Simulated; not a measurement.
# Eu2Cl4, r2SCAN +U: a self-consistent calculation at fixed positions

Program: an electronic-structure code (development build), plane waves with its own PAW datasets. The cell is a known structure type with other elements put in, at an estimated volume. It was generated, and needn't be a real material.

## Input

Lengths are in Å, energies in eV and positions fractional. Keys for the starting density, mixing and convergence are left out.

```yaml
crystal:
  lattice:
    - [3.51373439, 3.51373439, 0.0]
    - [-3.51373439, 3.51373439, 0.0]
    - [0.0, 0.0, 7.02746879]
  atoms:
    - { symbol: Eu, position: [0.0, 0.0, 0.0], spin: 7.0 }
    - { symbol: Eu, position: [0.5, 0.5, 0.5], spin: 7.0 }
    - { symbol: Cl, position: [0.5, 0.0, 0.25] }
    - { symbol: Cl, position: [0.0, 0.5, 0.75] }
    - { symbol: Cl, position: [0.5, 0.0, 0.75] }
    - { symbol: Cl, position: [0.0, 0.5, 0.25] }
kpoints:
  mp_grid: { grid: [4, 4, 3], shift: [0.5, 0.5, 0.5] }
magnetization:
  spin_polarized: true
scf:
  occupations: { method: fermi_dirac, width: 0.0215 }
hamiltonian:
  pseudopotentials: { kind: paw }
  xc: r2scan
  hubbard:
    projectors: all-electron-ortho-atomic
    sites: [{ species: Eu, l: f, u_eff: 2.87 }]
basis:
  ecutwfc: 500
```

## Result

- Free energy: -21910.8860 eV per cell, -3651.8143 eV per atom (its zero depends on the PAW datasets)
- Energy extrapolated to zero smearing: -21910.8860 eV per cell
- Valence electrons: 62
- k-points at the start of the run: 6
- Spin: collinear
- Total spin moment of the cell: about 14.0 μB

Electrons near each atom are the smooth valence density's integral over a sphere (radii in Å: Eu 1.40, Cl 1.28). The spheres may overlap, only waves up to 11 Å⁻¹ are summed, and the values aren't ionic charges. The spin moments are the program's own, from other spheres that don't overlap.

| Atom | Electrons | Spin moment, μB |
|---|---|---|
| Eu 1 | 14.76 | 6.93 |
| Eu 2 | 14.76 | 6.93 |
| Cl 3 | 6.27 | -0.02 |
| Cl 4 | 6.27 | -0.02 |
| Cl 5 | 6.27 | -0.02 |
| Cl 6 | 6.27 | -0.02 |

Long-wave Fourier components of the smooth valence density, as the integral over the cell of the density times exp(-iG·r), in electrons:

| h k l | d, Å | Re | Im |
|---|---|---|---|
| 0 1 1 | 4.057 | 24.1 | 0.00 |
| 0 1 -1 | 4.057 | 24.1 | 0.00 |
| 1 0 1 | 4.057 | 24.1 | 0.00 |
| 1 0 -1 | 4.057 | 24.1 | 0.00 |
| 0 0 2 | 3.514 | 4.81 | 0.00 |
| 1 1 0 | 3.514 | 4.81 | 0.00 |
| 1 -1 0 | 3.514 | 4.81 | 0.00 |
| 1 1 2 | 2.485 | 26.6 | 0.00 |
| 1 1 -2 | 2.485 | 26.6 | 0.00 |
| 1 -1 2 | 2.485 | 26.6 | 0.00 |
| 1 -1 -2 | 2.485 | 26.6 | 0.00 |
| 0 2 0 | 2.485 | 26.6 | 0.00 |
| 2 0 0 | 2.485 | 26.6 | 0.00 |
| 0 1 3 | 2.119 | 13.4 | 0.00 |

This state isn't known to be the ground state.
